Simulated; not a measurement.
# Au4Cs4O4, PBE: a self-consistent calculation at fixed positions

Program: an electronic-structure code (development build), plane waves with its own PAW datasets. The cell is strained, with displaced atoms. It was generated, and needn't be a real material.

## Input

Lengths are in Å, energies in eV and positions fractional. Keys for the starting density, mixing and convergence are left out.

```yaml
crystal:
  lattice:
    - [0.01993, 0.024036, 6.060688]
    - [5.239522, -5.321461, 3.026965]
    - [5.173714, 5.275582, -2.994171]
  atoms:
    - { symbol: Au, position: [0.132971, 0.00475, 0.264976] }
    - { symbol: Au, position: [0.143033, 0.723238, 0.961762] }
    - { symbol: Au, position: [0.794039, 0.04271, 0.678922] }
    - { symbol: Au, position: [0.880788, 0.291998, 0.986606] }
    - { symbol: Cs, position: [0.514304, 0.728908, 0.65243] }
    - { symbol: Cs, position: [0.15689, 0.314896, 0.647855] }
    - { symbol: Cs, position: [0.508021, 0.287078, 0.277962] }
    - { symbol: Cs, position: [0.754127, 0.709343, 0.287106] }
    - { symbol: O, position: [0.988443, 0.301214, 0.324112] }
    - { symbol: O, position: [0.297094, 0.743808, 0.284657] }
    - { symbol: O, position: [0.968492, 0.712191, 0.705732] }
    - { symbol: O, position: [0.692693, 0.284024, 0.734289] }
kpoints:
  mp_grid: { grid: [4, 3, 3], shift: [0.0, 0.0, 0.0] }
magnetization:
  spin_polarized: false
scf:
  occupations: { method: fermi_dirac }
  lower_state_search: "off"
hamiltonian:
  pseudopotentials: { kind: paw }
  xc: pbe
basis:
  ecutwfc: 420
```

## Result

- Free energy: -77546.8209 eV per cell, -6462.2351 eV per atom (its zero depends on the PAW datasets)
- Energy extrapolated to zero smearing: -77546.8207 eV per cell
- Valence electrons: 136
- k-points at the start of the run: 19
- Spin: not polarised

Electrons near each atom are the smooth valence density's integral over a sphere (radii in Å: Au 1.40, Cs 1.40, O 0.95). The spheres may overlap, only waves up to 11 Å⁻¹ are summed, and the values aren't ionic charges.

| Atom | Electrons |
|---|---|
| Au 1 | 17.91 |
| Au 2 | 17.89 |
| Au 3 | 18.05 |
| Au 4 | 17.91 |
| Cs 5 | 6.74 |
| Cs 6 | 6.76 |
| Cs 7 | 6.70 |
| Cs 8 | 6.72 |
| O 9 | 5.51 |
| O 10 | 5.58 |
| O 11 | 5.59 |
| O 12 | 5.75 |

Long-wave Fourier components of the smooth valence density, as the integral over the cell of the density times exp(-iG·r), in electrons:

| h k l | d, Å | Re | Im |
|---|---|---|---|
| 0 1 0 | 7.468 | 14.6 | -3.98 |
| 0 0 1 | 7.403 | 7.51 | 1.94 |
| 0 1 -1 | 5.310 | -12.5 | 5.01 |
| 1 0 0 | 5.281 | 36.0 | 4.97 |
| 1 1 0 | 5.253 | 34.1 | -4.42 |
| 1 1 -1 | 5.246 | 45.3 | -1.57 |
| 1 0 -1 | 5.223 | 42.4 | -5.43 |
| 0 1 1 | 5.206 | -10.1 | -1.80 |
| 1 -1 0 | 3.744 | -16.9 | 5.51 |
| 1 0 1 | 3.739 | -8.65 | -5.36 |
| 0 2 0 | 3.734 | -32.1 | -1.26 |
| 1 2 -1 | 3.730 | -15.7 | 4.55 |
| 1 2 0 | 3.714 | -2.90 | 1.65 |
| 1 1 1 | 3.710 | -11.7 | -3.57 |

This state isn't known to be the ground state.
